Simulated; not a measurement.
# Cu4Te6Hf2, a composed functional: a self-consistent calculation at fixed positions

Program: an electronic-structure code (development build), plane waves with its own PAW datasets. The cell is disordered. It was generated, and needn't be a real material.

## Input

Lengths are in Å, energies in eV and positions fractional. Keys for the starting density, mixing and convergence are left out.

```yaml
crystal:
  lattice:
    - [7.656789, -2.304895, 0.291906]
    - [-0.343532, 7.597583, 0.562866]
    - [0.578146, -0.678481, 5.175889]
  atoms:
    - { symbol: Cu, position: [0.679374, 0.416765, 0.451073] }
    - { symbol: Cu, position: [0.962475, 0.516218, 0.732193] }
    - { symbol: Te, position: [0.396686, 0.575337, 0.469412] }
    - { symbol: Te, position: [0.33304, 0.234793, 0.726926] }
    - { symbol: Te, position: [0.39044, 0.939406, 0.191978] }
    - { symbol: Te, position: [0.242518, 0.541524, 0.011456] }
    - { symbol: Cu, position: [0.784213, 0.19971, 0.041139] }
    - { symbol: Cu, position: [0.249823, 0.846611, 0.72173] }
    - { symbol: Te, position: [0.730808, 0.720495, 0.960932] }
    - { symbol: Te, position: [0.992308, 0.720573, 0.278291] }
    - { symbol: Hf, position: [0.110505, 0.153934, 0.277833] }
    - { symbol: Hf, position: [0.679263, 0.959222, 0.534474] }
kpoints:
  mp_grid: { grid: [3, 3, 4], shift: [0.0, 0.0, 0.5] }
magnetization:
  spin_polarized: false
scf:
  occupations: { method: fermi_dirac }
  lower_state_search: "off"
hamiltonian:
  pseudopotentials: { kind: paw }
  xc: { exchange: { rpw86: 0.74, b88: 0.26 }, correlation: vwn5 }
basis:
  ecutwfc: 420
```

## Result

- Free energy: -100953.1318 eV per cell, -8412.7610 eV per atom (its zero depends on the PAW datasets)
- Energy extrapolated to zero smearing: -100952.9955 eV per cell
- Valence electrons: 224
- k-points at the start of the run: 18
- Spin: not polarised

Electrons near each atom are the smooth valence density's integral over a sphere (radii in Å: Cu 1.40, Te 1.40, Hf 1.40). The spheres may overlap, only waves up to 11 Å⁻¹ are summed, and the values aren't ionic charges.

| Atom | Electrons |
|---|---|
| Cu 1 | 18.21 |
| Cu 2 | 18.24 |
| Te 3 | 14.23 |
| Te 4 | 14.21 |
| Te 5 | 14.19 |
| Te 6 | 14.26 |
| Cu 7 | 18.17 |
| Cu 8 | 18.38 |
| Te 9 | 14.12 |
| Te 10 | 14.18 |
| Hf 11 | 23.73 |
| Hf 12 | 23.70 |

Long-wave Fourier components of the smooth valence density, as its integral over the cell times exp(-iG·r), in electrons:

| h k l | d, Å | Re | Im |
|---|---|---|---|
| 1 0 0 | 7.453 | 5.36 | -3.19 |
| 0 1 0 | 7.206 | 1.79 | 6.33 |
| 1 -1 0 | 6.292 | -18.1 | 3.19 |
| 0 0 1 | 5.168 | -16.8 | -4.98 |
| 1 0 1 | 4.627 | 21.1 | -15.4 |
| 1 1 0 | 4.505 | -4.89 | -7.87 |
| 1 -1 1 | 4.310 | -2.45 | -14.2 |
| 0 1 -1 | 4.205 | 11.7 | 14.3 |
| 0 1 1 | 4.194 | -15.5 | -17.8 |
| 1 0 -1 | 3.947 | 14.9 | 0.95 |
| 2 -1 0 | 3.856 | -9.49 | -23.7 |
| 1 -2 0 | 3.752 | -6.48 | 34.5 |
| 1 -1 -1 | 3.738 | -17.6 | 27.8 |
| 2 0 0 | 3.727 | -46.2 | -4.27 |

This state isn't known to be the ground state.
